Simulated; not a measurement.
# PbOYb3, r2SCANh: a self-consistent calculation at fixed positions

Program: an electronic-structure code (development build), plane waves with its own PAW datasets. The cell matches entry 1535983 of the Crystallography Open Database, at 1.013 times its volume per atom.

## Input

Lengths are in Å, energies in eV and positions fractional. Keys for the starting density, mixing and convergence are left out.

```yaml
crystal:
  lattice:
    - [4.879155, 0.0, 0.0]
    - [0.0, 4.879155, 0.0]
    - [0.0, 0.0, 4.879155]
  atoms:
    - { symbol: Pb, position: [0.0, 0.0, 0.0] }
    - { symbol: O, position: [0.5, 0.5, 0.5] }
    - { symbol: Yb, position: [0.0, 0.5, 0.5] }
    - { symbol: Yb, position: [0.5, 0.0, 0.5] }
    - { symbol: Yb, position: [0.5, 0.5, 0.0] }
kpoints:
  mp_grid: { grid: [2, 2, 2], shift: [0, 0, 0] }
magnetization:
  spin_polarized: false
scf:
  occupations: { method: fermi_dirac }
hamiltonian:
  pseudopotentials: { kind: paw }
  xc: r2scanh
basis:
  ecutwfc: 500
```

## Result

The hybrid ran on the mesh above. Its free energy and density were then corrected to a 4×4×4 mesh, by adding the change that an r2SCAN run showed between the two meshes.

- Free energy: -53904.9929 eV per cell, -10780.9986 eV per atom (its zero depends on the PAW datasets)
- Valence electrons: 92
- k-points at the start of the run: 4
- Spin: not polarised

Electrons near each atom are the smooth valence density's integral over a sphere (radii in Å: Pb 1.40, O 0.95, Yb 1.40). The spheres may overlap, only waves up to 11 Å⁻¹ are summed, and the values aren't ionic charges.

| Atom | Electrons |
|---|---|
| Pb 1 | 12.20 |
| O 2 | 5.70 |
| Yb 3 | 22.13 |
| Yb 4 | 22.13 |
| Yb 5 | 22.13 |

Long-wave Fourier components of the smooth valence density, as its integral over the cell times exp(-iG·r), in electrons:

| h k l | d, Å | Re | Im |
|---|---|---|---|
| 0 0 1 | 4.879 | -14.8 | 0.00 |
| 0 1 0 | 4.879 | -14.8 | 0.00 |
| 1 0 0 | 4.879 | -14.8 | 0.00 |
| 0 1 1 | 3.450 | -4.27 | 0.00 |
| 0 1 -1 | 3.450 | -4.27 | 0.00 |
| 1 0 1 | 3.450 | -4.27 | 0.00 |
| 1 0 -1 | 3.450 | -4.27 | 0.00 |
| 1 1 0 | 3.450 | -4.27 | 0.00 |
| 1 -1 0 | 3.450 | -4.27 | 0.00 |
| 1 1 1 | 2.817 | 50.3 | 0.00 |
| 1 1 -1 | 2.817 | 50.3 | 0.00 |
| 1 -1 1 | 2.817 | 50.3 | 0.00 |
| 1 -1 -1 | 2.817 | 50.3 | 0.00 |
| 0 0 2 | 2.440 | 53.0 | 0.00 |

This state isn't known to be the ground state.
